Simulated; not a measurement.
# Cr8Ta4, PBE: a self-consistent calculation at fixed positions

Program: an electronic-structure code (development build), plane waves with its own PAW datasets. The cell is strained, with displaced atoms. It was generated, and needn't be a real material.

## Input

Lengths are in Å, energies in eV and positions fractional. Keys for the starting density, mixing and convergence are left out.

```yaml
crystal:
  lattice:
    - [4.852966, -0.010056, -0.028806]
    - [-2.435192, 4.221807, 0.046383]
    - [-0.047155, 0.060447, 7.842315]
  atoms:
    - { symbol: Cr, position: [0.82873, 0.663774, 0.25156] }
    - { symbol: Cr, position: [0.196237, 0.867286, 0.741223] }
    - { symbol: Cr, position: [0.301787, 0.122692, 0.261557] }
    - { symbol: Cr, position: [0.180159, 0.338174, 0.769364] }
    - { symbol: Cr, position: [0.824338, 0.138223, 0.240394] }
    - { symbol: Cr, position: [0.686806, 0.879468, 0.744624] }
    - { symbol: Ta, position: [0.297421, 0.666068, 0.063726] }
    - { symbol: Ta, position: [0.643496, 0.344532, 0.545694] }
    - { symbol: Ta, position: [0.328711, 0.641577, 0.436429] }
    - { symbol: Ta, position: [0.656265, 0.343185, 0.931038] }
    - { symbol: Cr, position: [0.028818, 0.03536, 0.982331] }
    - { symbol: Cr, position: [0.054179, 0.009168, 0.512843] }
kpoints:
  mp_grid: { grid: [4, 4, 3], shift: [0.5, 0.0, 0.5] }
magnetization:
  spin_polarized: false
scf:
  occupations: { method: fermi_dirac }
  lower_state_search: "off"
hamiltonian:
  pseudopotentials: { kind: paw }
  xc: pbe
basis:
  ecutwfc: 420
```

## Result

- Free energy: -66749.7106 eV per cell, -5562.4759 eV per atom (its zero depends on the PAW datasets)
- Energy extrapolated to zero smearing: -66749.5150 eV per cell
- Valence electrons: 164
- k-points at the start of the run: 24
- Spin: not polarised

Electrons near each atom are the smooth valence density's integral over a sphere (radii in Å: Cr 1.40, Ta 1.40). The spheres may overlap, only waves up to 11 Å⁻¹ are summed, and the values aren't ionic charges.

| Atom | Electrons |
|---|---|
| Cr 1 | 14.09 |
| Cr 2 | 14.34 |
| Cr 3 | 14.27 |
| Cr 4 | 14.41 |
| Cr 5 | 14.01 |
| Cr 6 | 14.09 |
| Ta 7 | 11.34 |
| Ta 8 | 11.45 |
| Ta 9 | 11.37 |
| Ta 10 | 11.34 |
| Cr 11 | 14.38 |
| Cr 12 | 14.42 |

Long-wave Fourier components of the smooth valence density, as its integral over the cell times exp(-iG·r), in electrons:

| h k l | d, Å | Re | Im |
|---|---|---|---|
| 0 0 1 | 7.841 | -0.51 | 1.56 |
| 0 1 0 | 4.216 | 21.5 | -3.67 |
| 1 -1 0 | 4.213 | 17.4 | -4.12 |
| 1 0 0 | 4.199 | 15.2 | -8.98 |
| 0 0 2 | 3.921 | -19.0 | 3.72 |
| 1 -1 -1 | 3.740 | 5.51 | 3.30 |
| 0 1 1 | 3.737 | -2.71 | 0.19 |
| 1 0 -1 | 3.706 | -5.11 | 2.84 |
| 1 0 1 | 3.697 | 12.2 | -0.11 |
| 0 1 -1 | 3.690 | 1.83 | -5.35 |
| 1 -1 1 | 3.684 | -9.74 | 7.28 |
| 1 -1 -2 | 2.896 | 1.06 | -7.78 |
| 0 1 2 | 2.893 | -3.25 | -6.15 |
| 1 0 -2 | 2.869 | -2.27 | -3.79 |

This state isn't known to be the ground state.
